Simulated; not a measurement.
# B8Ag4In12, r2SCAN: a self-consistent calculation at fixed positions

Program: an electronic-structure code (development build), plane waves with its own PAW datasets. The cell is a stack of two films. It was generated, and needn't be a real material.

## Input

Lengths are in Å, energies in eV and positions fractional. Keys for the starting density, mixing and convergence are left out.

```yaml
crystal:
  lattice:
    - [3.044671, -0.024007, -0.004595]
    - [-0.752916, 2.842111, -0.017277]
    - [-0.068017, -0.290761, 45.275531]
  atoms:
    - { symbol: B, position: [0.788986, 0.126984, 0.015094] }
    - { symbol: B, position: [0.794495, 0.122754, 0.076901] }
    - { symbol: B, position: [0.794038, 0.131329, 0.134575] }
    - { symbol: B, position: [0.807496, 0.129996, 0.193606] }
    - { symbol: B, position: [0.12859, 0.786583, 0.014975] }
    - { symbol: B, position: [0.120199, 0.793926, 0.073302] }
    - { symbol: B, position: [0.127244, 0.795227, 0.133685] }
    - { symbol: B, position: [0.119857, 0.796521, 0.192858] }
    - { symbol: Ag, position: [0.484067, 0.460096, 0.044856] }
    - { symbol: Ag, position: [0.462404, 0.47272, 0.103958] }
    - { symbol: Ag, position: [0.454672, 0.46404, 0.166879] }
    - { symbol: Ag, position: [0.463048, 0.462646, 0.225064] }
    - { symbol: In, position: [0.005431, 0.519641, 0.282407] }
    - { symbol: In, position: [0.529762, 0.975104, 0.343555] }
    - { symbol: In, position: [0.012277, 0.530832, 0.408015] }
    - { symbol: In, position: [0.498821, 0.004298, 0.470263] }
    - { symbol: In, position: [0.008226, 0.504783, 0.529706] }
    - { symbol: In, position: [0.54605, 0.016669, 0.591279] }
    - { symbol: In, position: [0.014174, 0.53008, 0.654266] }
    - { symbol: In, position: [0.509186, 0.005695, 0.715595] }
    - { symbol: In, position: [0.980098, 0.506948, 0.776131] }
    - { symbol: In, position: [0.479899, 0.013211, 0.838541] }
    - { symbol: In, position: [0.992071, 0.498993, 0.899294] }
    - { symbol: In, position: [0.502688, 0.983261, 0.960369] }
kpoints:
  mp_grid: { grid: [6, 6, 1], shift: [0.0, 0.5, 0.5] }
magnetization:
  spin_polarized: false
scf:
  occupations: { method: fermi_dirac }
  lower_state_search: "off"
hamiltonian:
  pseudopotentials: { kind: paw }
  xc: r2scan
basis:
  ecutwfc: 500
```

## Result

- Free energy: -98989.5524 eV per cell, -4124.5647 eV per atom (its zero depends on the PAW datasets)
- Energy extrapolated to zero smearing: -98989.4376 eV per cell
- Valence electrons: 256
- k-points at the start of the run: 18
- Spin: not polarised

Electrons near each atom are the smooth valence density's integral over a sphere (radii in Å: B 1.15, Ag 1.40, In 1.40). The spheres may overlap, only waves up to 11 Å⁻¹ are summed, and the values aren't ionic charges.

| Atom | Electrons |
|---|---|
| B 1 | 3.27 |
| B 2 | 3.62 |
| B 3 | 3.46 |
| B 4 | 3.62 |
| B 5 | 3.19 |
| B 6 | 3.57 |
| B 7 | 3.49 |
| B 8 | 3.67 |
| Ag 9 | 19.10 |
| Ag 10 | 19.19 |
| Ag 11 | 19.20 |
| Ag 12 | 18.47 |
| In 13 | 11.48 |
| In 14 | 11.46 |
| In 15 | 11.45 |
| In 16 | 11.48 |
| In 17 | 11.48 |
| In 18 | 11.46 |
| In 19 | 11.46 |
| In 20 | 11.48 |
| In 21 | 11.47 |
| In 22 | 11.47 |
| In 23 | 11.47 |
| In 24 | 11.47 |

Long-wave Fourier components of the smooth valence density, as its integral over the cell times exp(-iG·r), in electrons:

| h k l | d, Å | Re | Im |
|---|---|---|---|
| 0 0 1 | 45.273 | 27.9 | -30.8 |
| 0 0 2 | 22.636 | -3.74 | -32.3 |
| 0 0 3 | 15.091 | -16.4 | -10.9 |
| 0 0 4 | 11.318 | -4.24 | 0.20 |
| 0 0 5 | 9.055 | -0.49 | -5.62 |
| 0 0 6 | 7.545 | -4.68 | -11.1 |
| 0 0 7 | 6.468 | -11.4 | -6.15 |
| 0 0 8 | 5.659 | -9.03 | 1.50 |
| 0 0 9 | 5.030 | -4.27 | 1.66 |
| 0 0 10 | 4.527 | -5.24 | -2.33 |
| 0 0 11 | 4.116 | -10.4 | -1.82 |
| 0 0 12 | 3.773 | -4.71 | -1.11 |
| 0 0 13 | 3.482 | -14.4 | -3.76 |
| 0 0 14 | 3.234 | -19.4 | 2.58 |

This state isn't known to be the ground state.
